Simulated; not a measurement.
# O8Nb2P2, a composed functional: a self-consistent calculation at fixed positions

Program: an electronic-structure code (development build), plane waves with its own PAW datasets. The cell is a known structure type with other elements put in, then strained and with its atoms displaced. It was generated, and needn't be a real material.

## Input

Lengths are in Å, energies in eV and positions fractional. Keys for the starting density, mixing and convergence are left out.

```yaml
crystal:
  lattice:
    - [2.634705, 3.954071, 0.005733]
    - [2.681532, -3.985584, -0.021877]
    - [0.019394, -0.022321, -6.354431]
  atoms:
    - { symbol: O, position: [0.250725, 0.760601, 0.950046] }
    - { symbol: O, position: [0.748151, 0.242436, 0.446456] }
    - { symbol: O, position: [0.767941, 0.251536, 0.054456] }
    - { symbol: O, position: [0.248209, 0.76186, 0.533101] }
    - { symbol: Nb, position: [0.996686, 0.991485, 0.001104] }
    - { symbol: Nb, position: [0.017004, 0.9956, 0.501071] }
    - { symbol: O, position: [0.708377, 0.777657, 0.747993] }
    - { symbol: O, position: [0.2907, 0.220185, 0.25772] }
    - { symbol: O, position: [0.771879, 0.698616, 0.25985] }
    - { symbol: O, position: [0.23068, 0.280328, 0.740714] }
    - { symbol: P, position: [0.349425, 0.650578, 0.755938] }
    - { symbol: P, position: [0.638724, 0.344463, 0.246956] }
kpoints:
  mp_grid: { grid: [4, 4, 3], shift: [0.5, 0.0, 0.0] }
magnetization:
  spin_polarized: false
scf:
  occupations: { method: fermi_dirac }
  lower_state_search: "off"
hamiltonian:
  pseudopotentials: { kind: paw }
  xc: { exchange: r2scan, correlation: pbesol }
basis:
  ecutwfc: 500
```

## Result

- Free energy: -15229.7825 eV per cell, -1269.1485 eV per atom (its zero depends on the PAW datasets)
- Energy extrapolated to zero smearing: -15229.6505 eV per cell
- Valence electrons: 84
- k-points at the start of the run: 24
- Spin: not polarised

Electrons near each atom are the smooth valence density's integral over a sphere (radii in Å: O 0.95, Nb 1.40, P 1.39). The spheres may overlap, only waves up to 11 Å⁻¹ are summed, and the values aren't ionic charges.

| Atom | Electrons |
|---|---|
| O 1 | 6.05 |
| O 2 | 6.02 |
| O 3 | 6.04 |
| O 4 | 5.95 |
| Nb 5 | 11.79 |
| Nb 6 | 11.97 |
| O 7 | 5.99 |
| O 8 | 6.06 |
| O 9 | 5.99 |
| O 10 | 5.93 |
| P 11 | 8.75 |
| P 12 | 9.85 |

Long-wave Fourier components of the smooth valence density, as its integral over the cell times exp(-iG·r), in electrons:

| h k l | d, Å | Re | Im |
|---|---|---|---|
| 0 0 1 | 6.354 | -1.00 | -0.89 |
| 0 1 0 | 4.441 | 15.5 | 0.45 |
| 1 0 0 | 4.393 | 14.2 | -0.84 |
| 1 -1 0 | 3.970 | 13.9 | -2.29 |
| 0 1 1 | 3.656 | -9.81 | 0.97 |
| 0 1 -1 | 3.625 | 9.25 | -0.36 |
| 1 0 1 | 3.616 | 9.92 | 1.05 |
| 1 0 -1 | 3.612 | -8.85 | 1.37 |
| 1 -1 -1 | 3.377 | 10.2 | 0.41 |
| 1 -1 1 | 3.356 | -11.2 | 2.31 |
| 0 0 2 | 3.177 | 7.67 | 1.10 |
| 1 1 0 | 2.658 | 14.0 | -1.30 |
| 0 1 2 | 2.595 | 12.4 | 1.22 |
| 1 0 2 | 2.576 | 14.2 | -1.75 |

This state isn't known to be the ground state.
